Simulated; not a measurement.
# Sr2ZnN2, a composed functional: a self-consistent calculation at fixed positions

Program: an electronic-structure code (development build), plane waves with its own PAW datasets. The cell is strained, with displaced atoms. It was generated, and needn't be a real material.

## Input

Lengths are in Å, energies in eV and positions fractional. Keys for the starting density, mixing and convergence are left out.

```yaml
crystal:
  lattice:
    - [-0.003601, 3.915186, 0.002173]
    - [3.920189, -0.003601, 0.004144]
    - [1.951345, 1.952148, -6.598142]
  atoms:
    - { symbol: Sr, position: [0.329762, 0.303931, 0.335543] }
    - { symbol: Sr, position: [0.669332, 0.661349, 0.694447] }
    - { symbol: Zn, position: [0.966173, 0.985057, 0.013875] }
    - { symbol: "N", position: [0.155719, 0.141635, 0.717955] }
    - { symbol: "N", position: [0.865407, 0.857658, 0.286029] }
kpoints:
  mp_grid: { grid: [5, 5, 3], shift: [0.0, 0.0, 0.5] }
magnetization:
  spin_polarized: false
scf:
  occupations: { method: fermi_dirac }
  lower_state_search: "off"
hamiltonian:
  pseudopotentials: { kind: paw }
  xc: { exchange: { pbe: 0.34, rpbe: 0.66 }, correlation: lda }
basis:
  ecutwfc: 420
```

## Result

- Free energy: -11325.4527 eV per cell, -2265.0905 eV per atom (its zero depends on the PAW datasets)
- Energy extrapolated to zero smearing: -11325.4524 eV per cell
- Valence electrons: 42
- k-points at the start of the run: 38
- Spin: not polarised

Electrons near each atom are the smooth valence density's integral over a sphere (radii in Å: Sr 1.40, Zn 1.40, N 1.02). The spheres may overlap, only waves up to 11 Å⁻¹ are summed, and the values aren't ionic charges.

| Atom | Electrons |
|---|---|
| Sr 1 | 8.10 |
| Sr 2 | 8.07 |
| Zn 3 | 11.84 |
| N 4 | 4.74 |
| N 5 | 4.81 |

Long-wave Fourier components of the smooth valence density, as the integral over the cell of the density times exp(-iG·r), in electrons:

| h k l | d, Å | Re | Im |
|---|---|---|---|
| 0 0 1 | 6.601 | 1.81 | -0.26 |
| 0 1 0 | 3.760 | 9.58 | 0.32 |
| 0 1 1 | 3.756 | 7.30 | -0.08 |
| 1 0 0 | 3.755 | 8.64 | 1.61 |
| 1 0 1 | 3.752 | 7.89 | 1.39 |
| 0 0 2 | 3.301 | -5.08 | -0.12 |
| 0 1 -1 | 2.930 | 10.9 | 3.25 |
| 1 0 -1 | 2.927 | 10.7 | 3.67 |
| 0 1 2 | 2.924 | 10.9 | -1.23 |
| 1 0 2 | 2.924 | 10.9 | -0.77 |
| 1 -1 0 | 2.773 | 22.9 | -0.38 |
| 1 1 1 | 2.768 | 22.6 | 1.40 |
| 1 -1 1 | 2.557 | 2.84 | 1.04 |
| 1 -1 -1 | 2.556 | 3.13 | 1.68 |

This state isn't known to be the ground state.
